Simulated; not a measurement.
# Ce2In4As4, PBE: a self-consistent calculation at fixed positions

Program: an electronic-structure code (development build), plane waves with its own PAW datasets. The cell is a known structure type with other elements put in, at an estimated volume. It was generated, and needn't be a real material.

## Input

Lengths are in Å, energies in eV and positions fractional. Keys for the starting density, mixing and convergence are left out.

```yaml
crystal:
  lattice:
    - [2.08114783, 3.60465267, 0.0]
    - [-4.16229566, 7.20930533, 0.0]
    - [0.0, -2.40310211, 8.69374059]
  atoms:
    - { symbol: Ce, position: [0.5, 0.25, 0.5], spin: 1.0 }
    - { symbol: Ce, position: [0.5, 0.75, 0.5], spin: -1.0 }
    - { symbol: In, position: [0.70939, 0.354695, 0.12817], spin: 0.0 }
    - { symbol: In, position: [0.70939, 0.854695, 0.12817], spin: 0.0 }
    - { symbol: In, position: [0.29061, 0.145305, 0.87183], spin: 0.0 }
    - { symbol: In, position: [0.29061, 0.645305, 0.87183], spin: 0.0 }
    - { symbol: As, position: [0.09377, 0.046885, 0.28131], spin: 0.0 }
    - { symbol: As, position: [0.09377, 0.546885, 0.28131], spin: 0.0 }
    - { symbol: As, position: [0.90623, 0.453115, 0.71869], spin: 0.0 }
    - { symbol: As, position: [0.90623, 0.953115, 0.71869], spin: 0.0 }
kpoints:
  mp_grid: { grid: [5, 3, 2], shift: [0.5, 0.0, 0.0] }
magnetization:
  spin_polarized: true
scf:
  occupations: { method: fermi_dirac }
hamiltonian:
  pseudopotentials: { kind: paw }
  xc: pbe
basis:
  ecutwfc: 420
```

## Result

- Free energy: -54972.7219 eV per cell, -5497.2722 eV per atom (its zero depends on the PAW datasets)
- Energy extrapolated to zero smearing: -54972.4921 eV per cell
- Valence electrons: 136
- k-points at the start of the run: 16
- Spin: collinear
- Total spin moment of the cell: about 1.8 μB

Electrons near each atom are the smooth valence density's integral over a sphere (radii in Å: Ce 1.40, In 1.40, As 1.40). The spheres may overlap, only waves up to 11 Å⁻¹ are summed, and the values aren't ionic charges. The spin moments are the program's own, from other spheres that don't overlap.

| Atom | Electrons | Spin moment, μB |
|---|---|---|
| Ce 1 | 9.31 | 0.86 |
| Ce 2 | 9.31 | 0.86 |
| In 3 | 11.44 | 0.00 |
| In 4 | 11.44 | 0.00 |
| In 5 | 11.44 | 0.00 |
| In 6 | 11.44 | 0.00 |
| As 7 | 14.15 | -0.01 |
| As 8 | 14.15 | -0.01 |
| As 9 | 14.15 | -0.01 |
| As 10 | 14.15 | -0.01 |

Long-wave Fourier components of the smooth valence density, as its integral over the cell times exp(-iG·r), in electrons:

| h k l | d, Å | Re | Im |
|---|---|---|---|
| 0 0 1 | 8.694 | 1.24 | 0.00 |
| 0 0 2 | 4.347 | -31.8 | 0.00 |
| 0 2 0 | 3.571 | 16.8 | 0.00 |
| 1 0 0 | 3.571 | 16.8 | 0.00 |
| 1 2 -1 | 3.571 | 16.8 | 0.00 |
| 0 2 -1 | 3.474 | -1.40 | 0.00 |
| 1 0 -1 | 3.474 | -1.40 | 0.00 |
| 1 2 0 | 3.474 | -1.40 | 0.00 |
| 0 2 1 | 3.155 | -3.32 | 0.00 |
| 1 0 1 | 3.155 | -3.30 | 0.00 |
| 1 2 -2 | 3.155 | -3.32 | 0.00 |
| 0 2 -2 | 2.966 | -76.9 | 0.00 |
| 1 0 -2 | 2.966 | -76.9 | 0.00 |
| 1 2 1 | 2.966 | -76.9 | 0.00 |

This state isn't known to be the ground state. An open f shell has many self-consistent states, and a run often ends in a higher one.
